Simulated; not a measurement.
# La2NiO4, r2SCAN: a self-consistent calculation at fixed positions

Program: an electronic-structure code (development build), plane waves with its own PAW datasets. The cell matches entry 2002192 of the Crystallography Open Database, at 1.036 times its volume per atom.

## Input

Lengths are in Å, energies in eV and positions fractional. Keys for the starting density, mixing and convergence are left out.

```yaml
crystal:
  lattice:
    - [-1.95725515, 1.95725515, 6.39737622]
    - [1.95725515, -1.95725515, 6.39737622]
    - [1.95725515, 1.95725515, -6.39737622]
  atoms:
    - { symbol: La, position: [0.3614, 0.3614, 0.0] }
    - { symbol: La, position: [0.6386, 0.6386, 0.0] }
    - { symbol: Ni, position: [0.0, 0.0, 0.0] }
    - { symbol: O, position: [0.5, 0.0, 0.5] }
    - { symbol: O, position: [0.0, 0.5, 0.5] }
    - { symbol: O, position: [0.177, 0.177, 0.0] }
    - { symbol: O, position: [0.823, 0.823, 0.0] }
kpoints:
  mp_grid: { grid: [5, 5, 6], shift: [0.5, 0.5, 0.0] }
magnetization:
  spin_polarized: true
scf:
  occupations: { method: fermi_dirac }
hamiltonian:
  pseudopotentials: { kind: paw }
  xc: r2scan
basis:
  ecutwfc: 500
```

## Result

- Free energy: -20659.0310 eV per cell, -2951.2901 eV per atom (its zero depends on the PAW datasets)
- Energy extrapolated to zero smearing: -20659.0260 eV per cell
- Valence electrons: 64
- k-points at the start of the run: 48
- Spin: collinear
- Total spin moment of the cell: about 2.0 μB

Electrons near each atom are the smooth valence density's integral over a sphere (radii in Å: La 1.40, Ni 1.38, O 0.95). The spheres may overlap, only waves up to 11 Å⁻¹ are summed, and the values aren't ionic charges. The spin moments are the program's own, from other spheres that don't overlap.

| Atom | Electrons | Spin moment, μB |
|---|---|---|
| La 1 | 8.13 | 0.00 |
| La 2 | 8.13 | 0.00 |
| Ni 3 | 18.02 | 1.60 |
| O 4 | 5.77 | 0.09 |
| O 5 | 5.77 | 0.09 |
| O 6 | 5.63 | 0.06 |
| O 7 | 5.63 | 0.06 |

Long-wave Fourier components of the smooth valence density, as its integral over the cell times exp(-iG·r), in electrons:

| h k l | d, Å | Re | Im |
|---|---|---|---|
| 1 1 -1 | 6.397 | 18.3 | 0.00 |
| 0 1 0 | 3.743 | 12.2 | 0.00 |
| 0 1 -1 | 3.743 | 12.2 | 0.00 |
| 1 0 0 | 3.743 | 12.2 | 0.00 |
| 1 0 -1 | 3.743 | 12.2 | 0.00 |
| 2 2 -2 | 3.199 | 12.6 | 0.00 |
| 1 2 -2 | 2.884 | 10.9 | 0.00 |
| 1 2 -1 | 2.884 | 10.9 | 0.00 |
| 2 1 -2 | 2.884 | 10.9 | 0.00 |
| 2 1 -1 | 2.884 | 10.9 | 0.00 |
| 0 0 1 | 2.768 | 19.9 | 0.00 |
| 1 -1 0 | 2.768 | 19.9 | 0.00 |
| 0 2 -1 | 2.540 | -1.62 | 0.00 |
| 1 1 0 | 2.540 | -1.62 | 0.00 |

This state isn't known to be the ground state.
